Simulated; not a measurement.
# CrKP2S7, PBE: a self-consistent calculation at fixed positions

Program: an electronic-structure code (development build), plane waves with its own PAW datasets. The cell matches entry 1526724 of the Crystallography Open Database, at 1.037 times its volume per atom.

## Input

Lengths are in Å, energies in eV and positions fractional. Keys for the starting density, mixing and convergence are left out.

```yaml
crystal:
  lattice:
    - [4.30933, 4.85097, 0.0]
    - [4.30933, -4.85097, 0.0]
    - [0.886139, 0.0, -6.320442]
  atoms:
    - { symbol: Cr, position: [0.5, 0.5, 0.0] }
    - { symbol: K, position: [0.0962, 0.9038, 0.5] }
    - { symbol: P, position: [0.0484, 0.3548, 0.9204] }
    - { symbol: P, position: [0.6452, 0.9516, 0.0796] }
    - { symbol: S, position: [0.8191, 0.4725, 0.769] }
    - { symbol: S, position: [0.5275, 0.1809, 0.231] }
    - { symbol: S, position: [0.5124, 0.8556, 0.8219] }
    - { symbol: S, position: [0.1444, 0.4876, 0.1781] }
    - { symbol: S, position: [0.3128, 0.3676, 0.7164] }
    - { symbol: S, position: [0.6324, 0.6872, 0.2836] }
    - { symbol: S, position: [0.9772, 0.0228, 0.0] }
kpoints:
  mp_grid: { grid: [3, 3, 3], shift: [0.5, 0.5, 0.5] }
magnetization:
  spin_polarized: false
scf:
  occupations: { method: fermi_dirac }
  lower_state_search: "off"
hamiltonian:
  pseudopotentials: { kind: paw }
  xc: pbe
basis:
  ecutwfc: 420
```

## Result

- Free energy: -12746.1164 eV per cell, -1158.7379 eV per atom (its zero depends on the PAW datasets)
- Energy extrapolated to zero smearing: -12745.9544 eV per cell
- Valence electrons: 75
- k-points at the start of the run: 10
- Spin: not polarised

Electrons near each atom are the smooth valence density's integral over a sphere (radii in Å: Cr 1.40, K 1.40, P 1.39, S 1.32). The spheres may overlap, only waves up to 11 Å⁻¹ are summed, and the values aren't ionic charges.

| Atom | Electrons |
|---|---|
| Cr 1 | 13.30 |
| K 2 | 7.79 |
| P 3 | 5.50 |
| P 4 | 5.50 |
| S 5 | 5.44 |
| S 6 | 5.44 |
| S 7 | 5.42 |
| S 8 | 5.42 |
| S 9 | 5.42 |
| S 10 | 5.42 |
| S 11 | 5.47 |

Long-wave Fourier components of the smooth valence density, as its integral over the cell times exp(-iG·r), in electrons:

| h k l | d, Å | Re | Im |
|---|---|---|---|
| 0 1 0 | 6.408 | -10.1 | 0.76 |
| 1 0 0 | 6.408 | -10.1 | -0.76 |
| 0 0 1 | 6.320 | 20.2 | 0.00 |
| 1 -1 0 | 4.851 | 14.4 | 3.89 |
| 0 1 1 | 4.755 | -9.95 | -8.48 |
| 1 0 1 | 4.755 | -9.95 | 8.48 |
| 0 1 -1 | 4.282 | -13.7 | -1.73 |
| 1 0 -1 | 4.282 | -13.7 | 1.73 |
| 1 1 0 | 4.268 | 5.89 | 0.00 |
| 1 -1 1 | 3.848 | 6.87 | 12.1 |
| 1 -1 -1 | 3.848 | 6.87 | 12.1 |
| 1 1 1 | 3.789 | 9.51 | 0.00 |
| 1 1 -1 | 3.329 | -2.25 | 0.00 |
| 0 2 0 | 3.204 | 16.1 | 9.81 |

This state isn't known to be the ground state.
